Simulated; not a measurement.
# Tl2EuSi2, r2SCAN: a self-consistent calculation at fixed positions

Program: an electronic-structure code (development build), plane waves with its own PAW datasets. The cell is a known structure type with other elements put in, then strained and with its atoms displaced. It was generated, and needn't be a real material.

## Input

Lengths are in Å, energies in eV and positions fractional. Keys for the starting density, mixing and convergence are left out.

```yaml
crystal:
  lattice:
    - [0.101741, 4.292581, 0.133481]
    - [4.416375, 0.101741, 0.132215]
    - [2.082454, 2.018866, -5.957505]
  atoms:
    - { symbol: Tl, position: [0.77065, 0.276613, 0.504756] }
    - { symbol: Tl, position: [0.218081, 0.841276, 0.456667] }
    - { symbol: Eu, position: [0.961513, 0.933824, 0.010509] }
    - { symbol: Si, position: [0.39128, 0.464322, 0.210561] }
    - { symbol: Si, position: [0.642863, 0.59288, 0.775051] }
kpoints:
  mp_grid: { grid: [5, 4, 3], shift: [0.0, 0.0, 0.5] }
magnetization:
  spin_polarized: false
scf:
  occupations: { method: fermi_dirac }
  lower_state_search: standard
hamiltonian:
  pseudopotentials: { kind: paw }
  xc: r2scan
basis:
  ecutwfc: 500
```

## Result

- Free energy: -32966.5357 eV per cell, -6593.3071 eV per atom (its zero depends on the PAW datasets)
- Energy extrapolated to zero smearing: -32966.4502 eV per cell
- Valence electrons: 51
- k-points at the start of the run: 31
- Spin: not polarised

Electrons near each atom are the smooth valence density's integral over a sphere (radii in Å: Tl 1.40, Eu 1.40, Si 1.40). The spheres may overlap, only waves up to 11 Å⁻¹ are summed, and the values aren't ionic charges.

| Atom | Electrons |
|---|---|
| Tl 1 | 11.56 |
| Tl 2 | 11.55 |
| Eu 3 | 14.73 |
| Si 4 | 3.33 |
| Si 5 | 3.24 |

Long-wave Fourier components of the smooth valence density, as its integral over the cell times exp(-iG·r), in electrons:

| h k l | d, Å | Re | Im |
|---|---|---|---|
| 0 0 1 | 6.074 | -5.89 | -3.50 |
| 0 1 0 | 4.221 | 10.7 | 4.39 |
| 1 0 0 | 4.116 | 11.8 | 3.32 |
| 0 1 1 | 4.070 | 7.99 | 4.72 |
| 1 0 1 | 3.968 | 2.89 | 1.44 |
| 1 1 1 | 3.142 | -3.62 | 8.05 |
| 0 1 -1 | 3.070 | 4.77 | 6.82 |
| 0 0 2 | 3.037 | 20.6 | 1.71 |
| 1 0 -1 | 3.032 | 10.3 | 2.79 |
| 1 -1 0 | 3.006 | -0.58 | -6.64 |
| 0 1 2 | 2.901 | 9.03 | 2.68 |
| 1 1 0 | 2.891 | 20.5 | 1.13 |
| 1 0 2 | 2.861 | 15.5 | 2.65 |
| 1 1 2 | 2.700 | 19.3 | 3.22 |

This state isn't known to be the ground state.
